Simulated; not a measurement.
# Pt3S4Sc2, LC-ωPBE: a self-consistent calculation at fixed positions

Program: an electronic-structure code (development build), plane waves with its own PAW datasets. The cell is a known structure type with other elements put in, at an estimated volume. It was generated, and needn't be a real material.

## Input

Lengths are in Å, energies in eV and positions fractional. Keys for the starting density, mixing and convergence are left out.

```yaml
crystal:
  lattice:
    - [-4.989339, 0.0, 2.935716]
    - [4.989339, 0.0, 2.935716]
    - [0.0, 6.248159, 2.935716]
  atoms:
    - { symbol: Pt, position: [0.0, 0.0, 0.0] }
    - { symbol: S, position: [0.719, 0.049, 0.232] }
    - { symbol: S, position: [0.281, 0.951, 0.768] }
    - { symbol: S, position: [0.951, 0.281, 0.768] }
    - { symbol: S, position: [0.049, 0.719, 0.232] }
    - { symbol: Pt, position: [0.0, 0.5, 0.0] }
    - { symbol: Pt, position: [0.5, 0.0, 0.0] }
    - { symbol: Sc, position: [0.658, 0.658, 0.684] }
    - { symbol: Sc, position: [0.342, 0.342, 0.316] }
kpoints:
  mp_grid: { grid: [2, 2, 2], shift: [0, 0, 0] }
magnetization:
  spin_polarized: false
scf:
  occupations: { method: fermi_dirac }
hamiltonian:
  pseudopotentials: { kind: paw }
  xc: lc_wpbe
basis:
  ecutwfc: 420
```

## Result

The hybrid ran on the mesh above. Its free energy and density were then corrected to a 4×4×3 mesh, by adding the change that a PBE run showed between the two meshes.

- Free energy: -45422.3786 eV per cell, -5046.9310 eV per atom (its zero depends on the PAW datasets)
- Valence electrons: 100
- k-points at the start of the run: 5
- Spin: not polarised

Electrons near each atom are the smooth valence density's integral over a sphere (radii in Å: Pt 1.40, S 1.32, Sc 1.40). The spheres may overlap, only waves up to 11 Å⁻¹ are summed, and the values aren't ionic charges.

| Atom | Electrons |
|---|---|
| Pt 1 | 17.82 |
| S 2 | 5.94 |
| S 3 | 5.94 |
| S 4 | 5.94 |
| S 5 | 5.94 |
| Pt 6 | 17.67 |
| Pt 7 | 17.67 |
| Sc 8 | 9.08 |
| Sc 9 | 9.08 |

Long-wave Fourier components of the smooth valence density, as its integral over the cell times exp(-iG·r), in electrons:

| h k l | d, Å | Re | Im |
|---|---|---|---|
| 0 0 1 | 6.248 | 42.1 | 0.00 |
| 1 -1 0 | 4.989 | -6.26 | 0.00 |
| 0 1 0 | 4.690 | 12.0 | 0.00 |
| 0 1 1 | 4.690 | 12.0 | 0.00 |
| 1 0 0 | 4.690 | 12.0 | 0.00 |
| 1 0 1 | 4.690 | 12.0 | 0.00 |
| 1 -1 1 | 3.899 | -20.1 | 0.00 |
| 1 -1 -1 | 3.899 | -20.1 | 0.00 |
| 0 1 2 | 3.216 | 20.8 | 0.00 |
| 0 1 -1 | 3.216 | 20.8 | 0.00 |
| 1 0 2 | 3.216 | 20.8 | 0.00 |
| 1 0 -1 | 3.216 | 20.8 | 0.00 |
| 0 0 2 | 3.124 | 14.9 | 0.00 |
| 1 1 1 | 2.936 | 11.0 | 0.00 |

This state isn't known to be the ground state.
